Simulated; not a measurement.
# Pd2S2Fe2O2, r2SCAN: a self-consistent calculation at fixed positions

Program: an electronic-structure code (development build), plane waves with its own PAW datasets. The cell is a known structure type with other elements put in, at an estimated volume. It was generated, and needn't be a real material.

## Input

Lengths are in Å, energies in eV and positions fractional. Keys for the starting density, mixing and convergence are left out.

```yaml
crystal:
  lattice:
    - [3.916981, 0.0, 0.0]
    - [0.0, 3.916981, 0.0]
    - [0.0, 0.0, 8.860071]
  atoms:
    - { symbol: Pd, position: [0.75, 0.25, 0.5] }
    - { symbol: Pd, position: [0.25, 0.75, 0.5] }
    - { symbol: S, position: [0.25, 0.25, 0.3442] }
    - { symbol: S, position: [0.75, 0.75, 0.6558] }
    - { symbol: Fe, position: [0.25, 0.75, 0.0] }
    - { symbol: Fe, position: [0.75, 0.25, 0.0] }
    - { symbol: O, position: [0.25, 0.25, 0.9256] }
    - { symbol: O, position: [0.75, 0.75, 0.0744] }
kpoints:
  mp_grid: { grid: [5, 5, 2], shift: [0.0, 0.0, 0.0] }
magnetization:
  spin_polarized: false
scf:
  occupations: { method: fermi_dirac, width: 0.0115 }
  lower_state_search: "off"
hamiltonian:
  pseudopotentials: { kind: paw }
  xc: r2scan
basis:
  ecutwfc: 500
```

## Result

- Free energy: -25885.8567 eV per cell, -3235.7321 eV per atom (its zero depends on the PAW datasets)
- Energy extrapolated to zero smearing: -25885.8519 eV per cell
- Valence electrons: 92
- k-points at the start of the run: 12
- Spin: not polarised

Electrons near each atom are the smooth valence density's integral over a sphere (radii in Å: Pd 1.40, S 1.32, Fe 1.40, O 0.95). The spheres may overlap, only waves up to 11 Å⁻¹ are summed, and the values aren't ionic charges.

| Atom | Electrons |
|---|---|
| Pd 1 | 17.50 |
| Pd 2 | 17.50 |
| S 3 | 5.37 |
| S 4 | 5.37 |
| Fe 5 | 15.53 |
| Fe 6 | 15.53 |
| O 7 | 5.59 |
| O 8 | 5.59 |

Long-wave Fourier components of the smooth valence density, as its integral over the cell times exp(-iG·r), in electrons:

| h k l | d, Å | Re | Im |
|---|---|---|---|
| 0 0 1 | 8.860 | 0.77 | 0.00 |
| 0 0 2 | 4.430 | 58.8 | 0.00 |
| 0 1 1 | 3.583 | -0.99 | 0.00 |
| 0 1 -1 | 3.583 | 0.99 | 0.00 |
| 1 0 1 | 3.583 | -0.99 | 0.00 |
| 1 0 -1 | 3.583 | 0.99 | 0.00 |
| 0 0 3 | 2.953 | 5.73 | 0.00 |
| 0 1 2 | 2.934 | 11.6 | 0.00 |
| 0 1 -2 | 2.934 | -11.6 | 0.00 |
| 1 0 2 | 2.934 | 11.6 | 0.00 |
| 1 0 -2 | 2.934 | -11.6 | 0.00 |
| 1 1 0 | 2.770 | 30.7 | 0.00 |
| 1 -1 0 | 2.770 | -30.7 | 0.00 |
| 1 1 1 | 2.644 | -4.70 | 0.00 |

This state isn't known to be the ground state.
